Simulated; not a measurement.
# C8Hf6Ir2, r2SCAN: a self-consistent calculation at fixed positions

Program: an electronic-structure code (development build), plane waves with its own PAW datasets. The cell is a known structure type with other elements put in, at an estimated volume. It was generated, and needn't be a real material.

## Input

Lengths are in Å, energies in eV and positions fractional. Keys for the starting density, mixing and convergence are left out.

```yaml
crystal:
  lattice:
    - [5.678146, 0.0, 0.0]
    - [2.839073, -6.206353, 0.0]
    - [1.503032, 0.0, -5.475392]
  atoms:
    - { symbol: C, position: [0.2901, 0.2582, 0.9187] }
    - { symbol: C, position: [0.4517, 0.2582, 0.0813] }
    - { symbol: C, position: [0.7099, 0.7418, 0.0813] }
    - { symbol: C, position: [0.5483, 0.7418, 0.9187] }
    - { symbol: C, position: [0.0466, 0.7438, 0.4184] }
    - { symbol: C, position: [0.2096, 0.7438, 0.5816] }
    - { symbol: C, position: [0.9534, 0.2562, 0.5816] }
    - { symbol: C, position: [0.7904, 0.2562, 0.4184] }
    - { symbol: Hf, position: [0.18953, 0.62094, 0.0] }
    - { symbol: Hf, position: [0.81047, 0.37906, 0.0] }
    - { symbol: Hf, position: [0.30846, 0.38308, 0.5] }
    - { symbol: Hf, position: [0.69154, 0.61692, 0.5] }
    - { symbol: Hf, position: [0.761, 0.0, 0.7621] }
    - { symbol: Hf, position: [0.239, 0.0, 0.2379] }
    - { symbol: Ir, position: [0.27099, 0.0, 0.72876] }
    - { symbol: Ir, position: [0.72901, 0.0, 0.27124] }
kpoints:
  mp_grid: { grid: [4, 3, 4], shift: [0.0, 0.0, 0.0] }
magnetization:
  spin_polarized: false
scf:
  occupations: { method: tetrahedron }
  lower_state_search: "off"
hamiltonian:
  pseudopotentials: { kind: paw }
  xc: r2scan
basis:
  ecutwfc: 500
```

## Result

- Free energy: -120316.6252 eV per cell, -7519.7891 eV per atom (its zero depends on the PAW datasets)
- Valence electrons: 222
- k-points at the start of the run: 26
- Spin: not polarised

Electrons near each atom are the smooth valence density's integral over a sphere (radii in Å: C 1.06, Hf 1.40, Ir 1.40). The spheres may overlap, only waves up to 11 Å⁻¹ are summed, and the values aren't ionic charges.

| Atom | Electrons |
|---|---|
| C 1 | 4.18 |
| C 2 | 4.18 |
| C 3 | 4.18 |
| C 4 | 4.18 |
| C 5 | 4.18 |
| C 6 | 4.18 |
| C 7 | 4.18 |
| C 8 | 4.18 |
| Hf 9 | 24.15 |
| Hf 10 | 24.15 |
| Hf 11 | 24.18 |
| Hf 12 | 24.18 |
| Hf 13 | 24.16 |
| Hf 14 | 24.16 |
| Ir 15 | 16.41 |
| Ir 16 | 16.41 |

Long-wave Fourier components of the smooth valence density, as its integral over the cell times exp(-iG·r), in electrons:

| h k l | d, Å | Re | Im |
|---|---|---|---|
| 0 1 0 | 6.206 | 6.64 | 0.00 |
| 0 0 1 | 5.475 | -0.38 | 0.00 |
| 1 0 0 | 5.010 | -0.05 | 0.00 |
| 1 1 0 | 5.010 | -0.05 | 0.00 |
| 1 0 1 | 4.243 | 6.35 | 0.00 |
| 1 1 1 | 4.243 | 6.35 | 0.00 |
| 0 1 1 | 4.106 | 0.34 | 0.00 |
| 0 1 -1 | 4.106 | 0.34 | 0.00 |
| 1 0 -1 | 3.318 | 28.9 | 0.00 |
| 1 1 -1 | 3.318 | 28.9 | 0.00 |
| 1 2 0 | 3.301 | -0.81 | 0.00 |
| 1 -1 0 | 3.301 | -0.81 | 0.00 |
| 0 2 0 | 3.103 | 42.1 | 0.00 |
| 1 2 1 | 3.050 | -70.2 | 0.00 |

This state isn't known to be the ground state.
